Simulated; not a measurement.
# Cl2F2Y2, a composed functional: a self-consistent calculation at fixed positions

Program: an electronic-structure code (development build), plane waves with its own PAW datasets. The cell is a known structure type with other elements put in, then strained and with its atoms displaced. It was generated, and needn't be a real material.

## Input

Lengths are in Å, energies in eV and positions fractional. Keys for the starting density, mixing and convergence are left out.

```yaml
crystal:
  lattice:
    - [4.125189, -0.065534, 0.051307]
    - [-0.065534, 4.029169, 0.038723]
    - [0.084213, 0.06356, 6.997927]
  atoms:
    - { symbol: Cl, position: [0.243311, 0.278768, 0.648343] }
    - { symbol: Cl, position: [0.74068, 0.743747, 0.35094] }
    - { symbol: F, position: [0.763161, 0.281136, 0.002108] }
    - { symbol: F, position: [0.238212, 0.739132, 0.006382] }
    - { symbol: "Y", position: [0.234316, 0.241596, 0.196326] }
    - { symbol: "Y", position: [0.748226, 0.751567, 0.798397] }
kpoints:
  mp_grid: { grid: [5, 5, 3], shift: [0.5, 0.5, 0.0] }
magnetization:
  spin_polarized: false
scf:
  occupations: { method: gaussian, width: 0.0465 }
  lower_state_search: "off"
hamiltonian:
  pseudopotentials: { kind: paw }
  xc: { exchange: { b88: 0.86, rpbe: 0.14 }, correlation: pbe }
basis:
  ecutwfc: 420
```

## Result

- Free energy: -11517.6994 eV per cell, -1919.6166 eV per atom (its zero depends on the PAW datasets)
- Energy extrapolated to zero smearing: -11517.6928 eV per cell
- Valence electrons: 50
- k-points at the start of the run: 38
- Spin: not polarised

Electrons near each atom are the smooth valence density's integral over a sphere (radii in Å: Cl 1.28, F 0.96, Y 1.40). The spheres may overlap, only waves up to 11 Å⁻¹ are summed, and the values aren't ionic charges.

| Atom | Electrons |
|---|---|
| Cl 1 | 6.21 |
| Cl 2 | 6.22 |
| F 3 | 6.72 |
| F 4 | 6.72 |
| Y 5 | 8.79 |
| Y 6 | 8.78 |

Long-wave Fourier components of the smooth valence density, as its integral over the cell times exp(-iG·r), in electrons:

| h k l | d, Å | Re | Im |
|---|---|---|---|
| 0 0 1 | 6.995 | 11.8 | -0.27 |
| 1 0 0 | 4.123 | 1.52 | 0.02 |
| 0 1 0 | 4.027 | -2.26 | 0.17 |
| 1 0 1 | 3.591 | -3.90 | -0.51 |
| 0 1 1 | 3.519 | -5.52 | -0.85 |
| 1 0 -1 | 3.514 | 6.08 | 0.16 |
| 0 0 2 | 3.498 | -0.59 | -0.95 |
| 0 1 -1 | 3.461 | 3.76 | 0.59 |
| 1 -1 0 | 2.929 | 6.14 | 0.50 |
| 1 1 0 | 2.835 | -5.80 | -1.35 |
| 1 -1 1 | 2.705 | -11.1 | -0.69 |
| 1 0 2 | 2.700 | -11.0 | -0.87 |
| 1 -1 -1 | 2.698 | -10.4 | -1.16 |
| 0 1 2 | 2.666 | -12.1 | 0.16 |

This state isn't known to be the ground state.
